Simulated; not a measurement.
# Co2O4, PBE: a self-consistent calculation at fixed positions

Program: an electronic-structure code (development build), plane waves with its own PAW datasets. The cell is a known structure type with other elements put in, at an estimated volume. It was generated, and needn't be a real material.

## Input

Lengths are in Å, energies in eV and positions fractional. Keys for the starting density, mixing and convergence are left out.

```yaml
crystal:
  lattice:
    - [4.44304652, 0.0, 0.0]
    - [0.0, 4.44304652, 0.0]
    - [0.0, 0.0, 2.92064408]
  atoms:
    - { symbol: Co, position: [0.0, 0.0, 0.0], spin: 5.0 }
    - { symbol: Co, position: [0.5, 0.5, 0.5], spin: 5.0 }
    - { symbol: O, position: [0.304, 0.304, 0.0] }
    - { symbol: O, position: [0.696, 0.696, 0.0] }
    - { symbol: O, position: [0.804, 0.196, 0.5] }
    - { symbol: O, position: [0.196, 0.804, 0.5] }
kpoints:
  mp_grid: { grid: [4, 4, 6], shift: [0.0, 0.0, 0.5] }
magnetization:
  spin_polarized: true
scf:
  occupations: { method: fermi_dirac, width: 0.0787 }
hamiltonian:
  pseudopotentials: { kind: paw }
  xc: pbe
basis:
  ecutwfc: 420
```

## Result

- Free energy: -12517.4671 eV per cell, -2086.2445 eV per atom (its zero depends on the PAW datasets)
- Energy extrapolated to zero smearing: -12517.4397 eV per cell
- Valence electrons: 58
- k-points at the start of the run: 18
- Spin: collinear
- Total spin moment of the cell: about 2.4 μB

Electrons near each atom are the smooth valence density's integral over a sphere (radii in Å: Co 1.39, O 0.95). The spheres may overlap, only waves up to 11 Å⁻¹ are summed, and the values aren't ionic charges. The spin moments are the program's own, from other spheres that don't overlap.

| Atom | Electrons | Spin moment, μB |
|---|---|---|
| Co 1 | 17.67 | 0.73 |
| Co 2 | 17.67 | 0.73 |
| O 3 | 5.59 | 0.18 |
| O 4 | 5.59 | 0.18 |
| O 5 | 5.59 | 0.18 |
| O 6 | 5.59 | 0.18 |

Long-wave Fourier components of the smooth valence density, as the integral over the cell of the density times exp(-iG·r), in electrons:

| h k l | d, Å | Re | Im |
|---|---|---|---|
| 1 1 0 | 3.142 | 27.2 | 0.00 |
| 1 -1 0 | 3.142 | 27.2 | 0.00 |
| 0 1 1 | 2.441 | 17.0 | 0.00 |
| 0 1 -1 | 2.441 | 17.0 | 0.00 |
| 1 0 1 | 2.441 | 17.0 | 0.00 |
| 1 0 -1 | 2.441 | 17.0 | 0.00 |
| 0 2 0 | 2.221 | 10.2 | 0.00 |
| 2 0 0 | 2.221 | 10.2 | 0.00 |
| 1 1 1 | 2.139 | -11.5 | 0.00 |
| 1 1 -1 | 2.139 | -11.5 | 0.00 |
| 1 -1 1 | 2.139 | 11.5 | 0.00 |
| 1 -1 -1 | 2.139 | 11.5 | 0.00 |
| 1 2 0 | 1.987 | 7.02 | 0.00 |
| 1 -2 0 | 1.987 | -7.02 | 0.00 |

This state isn't known to be the ground state.
